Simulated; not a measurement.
# Zn2P2Ca, r2SCAN: a self-consistent calculation at fixed positions

Program: an electronic-structure code (development build), plane waves with its own PAW datasets. The cell is a known structure type with other elements put in, at an estimated volume, with no exact symmetry. It was generated, and needn't be a real material.

## Input

Lengths are in Å, energies in eV and positions fractional. Keys for the starting density, mixing and convergence are left out.

```yaml
crystal:
  lattice:
    - [2.04418639, 3.3886836, -0.00411571]
    - [-2.02738954, 3.37898556, -0.08985376]
    - [0.14514768, -0.09184681, 6.96046958]
  atoms:
    - { symbol: Zn, position: [0.344106, 0.309983, 0.627824] }
    - { symbol: Zn, position: [0.655398, 0.600815, 0.397971] }
    - { symbol: P, position: [0.336488, 0.335994, 0.297423] }
    - { symbol: P, position: [0.612487, 0.727534, 0.739533] }
    - { symbol: Ca, position: [0.860106, 0.168277, 0.018621] }
kpoints:
  mp_grid: { grid: [5, 5, 3], shift: [0.5, 0.0, 0.0] }
magnetization:
  spin_polarized: false
scf:
  occupations: { method: fermi_dirac }
  lower_state_search: "off"
hamiltonian:
  pseudopotentials: { kind: paw }
  xc: r2scan
basis:
  ecutwfc: 500
```

## Result

- Free energy: -9994.3267 eV per cell, -1998.8653 eV per atom (its zero depends on the PAW datasets)
- Energy extrapolated to zero smearing: -9994.3266 eV per cell
- Valence electrons: 44
- k-points at the start of the run: 38
- Spin: not polarised

Electrons near each atom are the smooth valence density's integral over a sphere (radii in Å: Zn 1.40, P 1.39, Ca 1.40). The spheres may overlap, only waves up to 11 Å⁻¹ are summed, and the values aren't ionic charges.

| Atom | Electrons |
|---|---|
| Zn 1 | 11.60 |
| Zn 2 | 11.67 |
| P 3 | 4.93 |
| P 4 | 4.77 |
| Ca 5 | 8.45 |

Long-wave Fourier components of the smooth valence density, as its integral over the cell times exp(-iG·r), in electrons:

| h k l | d, Å | Re | Im |
|---|---|---|---|
| 0 0 1 | 6.954 | -9.47 | 0.53 |
| 1 0 0 | 3.496 | -9.34 | 4.33 |
| 0 1 0 | 3.478 | -9.18 | -8.21 |
| 0 0 2 | 3.477 | 3.79 | -0.76 |
| 1 1 0 | 3.383 | -1.71 | -2.53 |
| 0 1 -1 | 3.175 | 6.52 | -5.49 |
| 1 0 1 | 3.151 | 18.3 | 2.65 |
| 1 0 -1 | 3.096 | 4.18 | 5.55 |
| 1 1 -1 | 3.075 | 16.5 | 4.64 |
| 0 1 1 | 3.050 | 15.3 | -0.91 |
| 1 1 1 | 3.010 | 2.33 | -3.53 |
| 0 1 -2 | 2.523 | 13.0 | 1.17 |
| 1 0 2 | 2.493 | -7.64 | 4.87 |
| 1 1 -2 | 2.458 | -7.06 | -5.80 |

This state isn't known to be the ground state.
